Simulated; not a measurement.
# KO4, a composed functional: a self-consistent calculation at fixed positions

Program: an electronic-structure code (development build), plane waves with its own PAW datasets. The system is an isolated atom, molecule or cluster in a periodic box.

## Input

Lengths are in Å, energies in eV and positions fractional. Keys for the starting density, mixing and convergence are left out.

```yaml
crystal:
  lattice:
    - [12.561264, 0.0, 0.0]
    - [0.0, 12.099241, 0.0]
    - [0.0, 0.0, 12.497462]
  atoms:
    - { symbol: K, position: [0.478874568, 0.50750621, 0.466427909], spin: 0.2 }
    - { symbol: O, position: [0.319392968, 0.666924939, 0.475649355], spin: 0.2 }
    - { symbol: O, position: [0.680607032, 0.522518271, 0.390223823], spin: 0.2 }
    - { symbol: O, position: [0.491007724, 0.333075061, 0.321302665], spin: 0.2 }
    - { symbol: O, position: [0.415440408, 0.510972256, 0.678697335], spin: 0.2 }
kpoints:
  mp_grid: { grid: [1, 1, 1], shift: [0.0, 0.0, 0.0] }
magnetization:
  spin_polarized: true
scf:
  occupations: { method: fermi_dirac }
hamiltonian:
  pseudopotentials: { kind: paw }
  xc: { exchange: rpbe, correlation: lyp }
basis:
  ecutwfc: 420
```

## Result

- Free energy: -3806.9841 eV per cell, -761.3968 eV per atom (its zero depends on the PAW datasets)
- Energy extrapolated to zero smearing: -3806.8866 eV per cell
- Valence electrons: 33
- k-points at the start of the run: 1
- Spin: collinear
- Total spin moment of the cell: about 7.0 μB

Electrons near each atom are the smooth valence density's integral over a sphere (radii in Å: K 1.40, O 0.95). The spheres may overlap, only waves up to 11 Å⁻¹ are summed, and the values aren't ionic charges. The spin moments are the program's own, from other spheres that don't overlap.

| Atom | Electrons | Spin moment, μB |
|---|---|---|
| K 1 | 7.82 | -0.01 |
| O 2 | 5.10 | 1.66 |
| O 3 | 5.10 | 1.64 |
| O 4 | 5.10 | 1.66 |
| O 5 | 5.10 | 1.66 |

Long-wave Fourier components of the smooth valence density, as its integral over the cell times exp(-iG·r), in electrons:

| h k l | d, Å | Re | Im |
|---|---|---|---|
| 1 0 0 | 12.561 | -24.3 | -4.46 |
| 0 0 1 | 12.498 | -23.7 | -6.45 |
| 0 1 0 | 12.099 | -26.0 | 1.65 |
| 1 0 1 | 8.860 | 21.5 | 7.92 |
| 1 0 -1 | 8.860 | 11.9 | -0.70 |
| 1 1 0 | 8.714 | 23.3 | 3.44 |
| 1 -1 0 | 8.714 | 15.6 | -0.36 |
| 0 1 1 | 8.693 | 15.2 | -0.89 |
| 0 1 -1 | 8.693 | 22.4 | -7.17 |
| 1 1 1 | 7.148 | -18.7 | -1.38 |
| 1 1 -1 | 7.148 | -16.7 | 0.98 |
| 1 -1 1 | 7.148 | -19.3 | -3.16 |
| 1 -1 -1 | 7.148 | -0.51 | 0.04 |
| 2 0 0 | 6.281 | 8.22 | 7.52 |

This state isn't known to be the ground state.
